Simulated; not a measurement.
# Mg2C2Ni6, r2SCAN: a self-consistent calculation at fixed positions

Program: an electronic-structure code (development build), plane waves with its own PAW datasets. The cell is strained, with displaced atoms. It was generated, and needn't be a real material.

## Input

Lengths are in Å, energies in eV and positions fractional. Keys for the starting density, mixing and convergence are left out.

```yaml
crystal:
  lattice:
    - [3.794252, -6.8e-05, -3.794296]
    - [-2.0e-06, 3.794171, 6.6e-05]
    - [3.794241, 6.4e-05, 3.794285]
  atoms:
    - { symbol: Mg, position: [0.00353, 0.019136, 0.019374] }
    - { symbol: Mg, position: [0.503203, 0.970187, 0.505358] }
    - { symbol: C, position: [0.005997, 0.486369, 0.493023] }
    - { symbol: C, position: [0.499322, 0.506823, 0.987795] }
    - { symbol: Ni, position: [0.262375, 0.480649, 0.74823] }
    - { symbol: Ni, position: [0.760967, 0.489415, 0.250559] }
    - { symbol: Ni, position: [0.987145, 0.008375, 0.498913] }
    - { symbol: Ni, position: [0.505107, 0.005245, 0.98946] }
    - { symbol: Ni, position: [0.238006, 0.515624, 0.23647] }
    - { symbol: Ni, position: [0.741936, 0.477142, 0.74608] }
kpoints:
  mp_grid: { grid: [4, 5, 4], shift: [0.0, 0.5, 0.0] }
magnetization:
  spin_polarized: false
scf:
  occupations: { method: gaussian, width: 0.0381 }
  lower_state_search: "off"
hamiltonian:
  pseudopotentials: { kind: paw }
  xc: r2scan
basis:
  ecutwfc: 500
```

## Result

- Free energy: -39428.6277 eV per cell, -3942.8628 eV per atom (its zero depends on the PAW datasets)
- Energy extrapolated to zero smearing: -39428.6240 eV per cell
- Valence electrons: 136
- k-points at the start of the run: 42
- Spin: not polarised

Electrons near each atom are the smooth valence density's integral over a sphere (radii in Å: Mg 1.40, C 1.06, Ni 1.38). The spheres may overlap, only waves up to 11 Å⁻¹ are summed, and the values aren't ionic charges.

| Atom | Electrons |
|---|---|
| Mg 1 | 9.31 |
| Mg 2 | 9.31 |
| C 3 | 4.20 |
| C 4 | 4.23 |
| Ni 5 | 18.36 |
| Ni 6 | 18.29 |
| Ni 7 | 18.32 |
| Ni 8 | 18.31 |
| Ni 9 | 18.30 |
| Ni 10 | 18.33 |

Long-wave Fourier components of the smooth valence density, as its integral over the cell times exp(-iG·r), in electrons:

| h k l | d, Å | Re | Im |
|---|---|---|---|
| 1 0 0 | 5.366 | 0.21 | 1.73 |
| 0 0 1 | 5.366 | 0.65 | 0.37 |
| 1 0 -1 | 3.794 | -19.7 | 4.27 |
| 1 0 1 | 3.794 | -19.8 | -9.29 |
| 0 1 0 | 3.794 | -19.8 | -4.40 |
| 1 -1 0 | 3.098 | -2.81 | 4.18 |
| 0 1 1 | 3.098 | 3.34 | -1.21 |
| 1 1 0 | 3.098 | 2.42 | -0.90 |
| 0 1 -1 | 3.098 | -4.60 | -1.64 |
| 1 -1 -1 | 2.683 | -8.69 | -4.92 |
| 2 0 0 | 2.683 | -7.98 | 1.06 |
| 0 0 2 | 2.683 | -8.43 | -2.73 |
| 1 -1 1 | 2.683 | -8.44 | 2.27 |
| 1 1 1 | 2.683 | -8.88 | 1.90 |

This state isn't known to be the ground state.
